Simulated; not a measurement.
# Cl8Cr2, a composed functional: a self-consistent calculation at fixed positions

Program: an electronic-structure code (development build), plane waves with its own PAW datasets. The cell is a slab in vacuum. It was generated, and needn't be a real material.

## Input

Lengths are in Å, energies in eV and positions fractional. Keys for the starting density, mixing and convergence are left out.

```yaml
crystal:
  lattice:
    - [6.893961, 0.0, 0.0]
    - [-3.352604, -6.258147, 0.0]
    - [0.0, 0.0, 22.35705973]
  atoms:
    - { symbol: Cl, position: [0.776605, 0.330639, 0.38119322], spin: 0.0 }
    - { symbol: Cl, position: [0.254601, 0.296991, 0.6169256], spin: 0.0 }
    - { symbol: Cl, position: [0.566002, 0.51495, 0.48540814], spin: 0.0 }
    - { symbol: Cl, position: [0.061917, 0.485338, 0.51671947], spin: 0.0 }
    - { symbol: Cl, position: [0.706896, 0.136456, 0.61980689], spin: 0.0 }
    - { symbol: Cl, position: [0.428265, 0.975091, 0.48137357], spin: 0.0 }
    - { symbol: Cl, position: [0.919002, 0.967347, 0.51110929], spin: 0.0 }
    - { symbol: Cl, position: [0.225982, 0.157887, 0.38019311], spin: 0.0 }
    - { symbol: Cr, position: [0.485133, 0.727159, 0.56420169], spin: 3.0 }
    - { symbol: Cr, position: [0.992921, 0.736684, 0.43077575], spin: -3.0 }
kpoints:
  mp_grid: { grid: [3, 3, 1], shift: [0.0, 0.0, 0.0] }
magnetization:
  spin_polarized: true
scf:
  occupations: { method: gaussian, width: 0.044 }
hamiltonian:
  pseudopotentials: { kind: paw }
  xc: { exchange: r2scan, correlation: pbe }
efield:
  axis: 3
  dipole_correction: true
  amplitude: -0.144
basis:
  ecutwfc: 500
```

## Result

- Free energy: -15435.1172 eV per cell, -1543.5117 eV per atom (its zero depends on the PAW datasets)
- Energy extrapolated to zero smearing: -15435.1170 eV per cell
- Valence electrons: 84
- k-points at the start of the run: 5
- Spin: collinear
- Total spin moment of the cell: about -4.0 μB

Electrons near each atom are the smooth valence density's integral over a sphere (radii in Å: Cl 1.28, Cr 1.40). The spheres may overlap, only waves up to 11 Å⁻¹ are summed, and the values aren't ionic charges. The spin moments are the program's own, from other spheres that don't overlap.

| Atom | Electrons | Spin moment, μB |
|---|---|---|
| Cl 1 | 6.01 | 0.46 |
| Cl 2 | 5.98 | 0.55 |
| Cl 3 | 6.09 | 0.32 |
| Cl 4 | 6.05 | 0.37 |
| Cl 5 | 6.00 | 0.47 |
| Cl 6 | 6.06 | 0.35 |
| Cl 7 | 6.06 | 0.36 |
| Cl 8 | 5.98 | 0.54 |
| Cr 9 | 12.40 | -3.46 |
| Cr 10 | 12.37 | -3.56 |

Long-wave Fourier components of the smooth valence density, as the integral over the cell of the density times exp(-iG·r), in electrons:

| h k l | d, Å | Re | Im |
|---|---|---|---|
| 0 0 1 | 22.357 | -73.1 | -0.64 |
| 0 0 2 | 11.178 | 46.1 | 0.97 |
| 0 0 3 | 7.452 | -16.4 | -0.84 |
| 0 1 0 | 6.258 | -0.33 | 5.64 |
| 1 0 0 | 6.077 | 0.06 | -0.37 |
| 0 1 1 | 6.027 | 1.31 | -8.43 |
| 0 1 -1 | 6.027 | 0.35 | -9.73 |
| 1 -1 0 | 6.000 | 0.60 | 0.59 |
| 1 0 1 | 5.864 | 0.75 | -9.77 |
| 1 0 -1 | 5.864 | -0.52 | 10.4 |
| 1 -1 1 | 5.795 | -16.8 | -0.14 |
| 1 -1 -1 | 5.795 | 15.5 | -1.53 |
| 0 0 4 | 5.589 | -3.58 | 0.33 |
| 0 1 2 | 5.461 | -2.71 | 15.7 |

This state isn't known to be the ground state.
